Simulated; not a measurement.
# La4Rh4Cu4S4, PBE: a self-consistent calculation at fixed positions

Program: an electronic-structure code (development build), plane waves with its own PAW datasets. The cell is a known structure type with other elements put in, then strained and with its atoms displaced. It was generated, and needn't be a real material.

## Input

Lengths are in Å, energies in eV and positions fractional. Keys for the starting density, mixing and convergence are left out.

```yaml
crystal:
  lattice:
    - [5.779842, -0.012744, 0.022535]
    - [-0.015243, 7.689169, -0.116267]
    - [-0.558445, -0.110016, 6.848878]
  atoms:
    - { symbol: La, position: [0.340151, 0.048859, 0.232511] }
    - { symbol: La, position: [0.661992, 0.537338, 0.299307] }
    - { symbol: La, position: [0.629407, 0.982977, 0.786739] }
    - { symbol: La, position: [0.348993, 0.482926, 0.706842] }
    - { symbol: Rh, position: [0.125853, 0.3837, 0.277316] }
    - { symbol: Rh, position: [0.886158, 0.909654, 0.224786] }
    - { symbol: Rh, position: [0.858674, 0.608631, 0.71874] }
    - { symbol: Rh, position: [0.124604, 0.09906, 0.782932] }
    - { symbol: Cu, position: [0.048966, 0.667422, 0.037441] }
    - { symbol: Cu, position: [0.914819, 0.156043, 0.46934] }
    - { symbol: Cu, position: [0.957839, 0.340506, 0.963955] }
    - { symbol: Cu, position: [0.055058, 0.835613, 0.539016] }
    - { symbol: S, position: [0.608196, 0.274111, 0.017538] }
    - { symbol: S, position: [0.416241, 0.78023, 0.505738] }
    - { symbol: S, position: [0.410999, 0.728404, 0.014506] }
    - { symbol: S, position: [0.584636, 0.236306, 0.503803] }
kpoints:
  mp_grid: { grid: [3, 3, 3], shift: [0.0, 0.5, 0.5] }
magnetization:
  spin_polarized: false
scf:
  occupations: { method: fermi_dirac }
  lower_state_search: "off"
hamiltonian:
  pseudopotentials: { kind: paw }
  xc: pbe
basis:
  ecutwfc: 420
```

## Result

- Free energy: -80727.8748 eV per cell, -5045.4922 eV per atom (its zero depends on the PAW datasets)
- Energy extrapolated to zero smearing: -80727.6553 eV per cell
- Valence electrons: 212
- k-points at the start of the run: 14
- Spin: not polarised

Electrons near each atom are the smooth valence density's integral over a sphere (radii in Å: La 1.40, Rh 1.40, Cu 1.40, S 1.32). The spheres may overlap, only waves up to 11 Å⁻¹ are summed, and the values aren't ionic charges.

| Atom | Electrons |
|---|---|
| La 1 | 8.40 |
| La 2 | 8.35 |
| La 3 | 8.37 |
| La 4 | 8.33 |
| Rh 5 | 16.23 |
| Rh 6 | 16.26 |
| Rh 7 | 16.21 |
| Rh 8 | 16.21 |
| Cu 9 | 18.82 |
| Cu 10 | 19.00 |
| Cu 11 | 18.93 |
| Cu 12 | 18.86 |
| S 13 | 5.56 |
| S 14 | 5.62 |
| S 15 | 5.52 |
| S 16 | 5.75 |

Long-wave Fourier components of the smooth valence density, as its integral over the cell times exp(-iG·r), in electrons:

| h k l | d, Å | Re | Im |
|---|---|---|---|
| 0 1 0 | 7.686 | 2.53 | -1.02 |
| 0 0 1 | 6.848 | -2.24 | -0.26 |
| 1 0 0 | 5.763 | 71.9 | 2.35 |
| 0 1 -1 | 5.195 | -19.9 | -0.21 |
| 0 1 1 | 5.035 | -25.6 | -1.45 |
| 1 -1 0 | 4.625 | 0.43 | -0.99 |
| 1 1 0 | 4.596 | 2.58 | 0.33 |
| 1 0 -1 | 4.588 | 3.74 | -2.29 |
| 1 0 1 | 4.250 | 2.71 | -5.42 |
| 1 1 -1 | 3.967 | -42.8 | -1.87 |
| 1 -1 -1 | 3.913 | -36.9 | 1.47 |
| 0 2 0 | 3.843 | -8.35 | -2.95 |
| 1 -1 1 | 3.758 | -11.0 | -0.15 |
| 1 1 1 | 3.682 | -14.7 | -3.04 |

This state isn't known to be the ground state.
